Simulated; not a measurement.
# Cl4Ti2H2, LDA: a self-consistent calculation at fixed positions

Program: an electronic-structure code (development build), plane waves with its own PAW datasets. The cell is a known structure type with other elements put in, at an estimated volume. It was generated, and needn't be a real material.

## Input

Lengths are in Å, energies in eV and positions fractional. Keys for the starting density, mixing and convergence are left out.

```yaml
crystal:
  lattice:
    - [3.96121059, 0.0, 0.0]
    - [1.98060579, -8.03817131, 0.0]
    - [0.0, 0.0, -4.97723563]
  atoms:
    - { symbol: Cl, position: [0.074, 0.852, 0.718] }
    - { symbol: Cl, position: [0.926, 0.148, 0.218] }
    - { symbol: Cl, position: [0.294, 0.412, 0.736] }
    - { symbol: Cl, position: [0.706, 0.588, 0.236] }
    - { symbol: Ti, position: [0.678, 0.644, 0.75] }
    - { symbol: Ti, position: [0.322, 0.356, 0.25] }
    - { symbol: H, position: [0.523, 0.954, 0.542] }
    - { symbol: H, position: [0.477, 0.046, 0.042] }
kpoints:
  mp_grid: { grid: [5, 3, 4], shift: [0.5, 0.5, 0.5] }
magnetization:
  spin_polarized: false
scf:
  occupations: { method: fermi_dirac }
  lower_state_search: "off"
hamiltonian:
  pseudopotentials: { kind: paw }
  xc: lda
basis:
  ecutwfc: 420
```

## Result

- Free energy: -9109.9571 eV per cell, -1138.7446 eV per atom (its zero depends on the PAW datasets)
- Energy extrapolated to zero smearing: -9109.8044 eV per cell
- Valence electrons: 54
- k-points at the start of the run: 16
- Spin: not polarised

Electrons near each atom are the smooth valence density's integral over a sphere (radii in Å: Cl 1.28, Ti 1.40, H 0.66). The spheres may overlap, only waves up to 11 Å⁻¹ are summed, and the values aren't ionic charges.

| Atom | Electrons |
|---|---|
| Cl 1 | 6.11 |
| Cl 2 | 6.11 |
| Cl 3 | 6.24 |
| Cl 4 | 6.24 |
| Ti 5 | 10.64 |
| Ti 6 | 10.64 |
| H 7 | 0.44 |
| H 8 | 0.44 |

Long-wave Fourier components of the smooth valence density, as its integral over the cell times exp(-iG·r), in electrons:

| h k l | d, Å | Re | Im |
|---|---|---|---|
| 0 1 0 | 8.038 | -14.7 | 0.00 |
| 0 1 1 | 4.232 | -16.8 | -1.56 |
| 0 1 -1 | 4.232 | 16.8 | -1.56 |
| 0 2 0 | 4.019 | -1.46 | 0.00 |
| 1 0 0 | 3.846 | -3.19 | 0.00 |
| 1 1 0 | 3.846 | -3.19 | 0.00 |
| 1 2 0 | 3.185 | 20.4 | 0.00 |
| 1 -1 0 | 3.185 | 20.4 | 0.00 |
| 0 2 1 | 3.127 | 1.08 | -2.64 |
| 0 2 -1 | 3.127 | -1.08 | -2.64 |
| 1 0 1 | 3.043 | -3.34 | 1.07 |
| 1 0 -1 | 3.043 | 3.34 | 1.07 |
| 1 1 1 | 3.043 | 3.34 | -1.07 |
| 1 1 -1 | 3.043 | -3.34 | -1.07 |

This state isn't known to be the ground state.
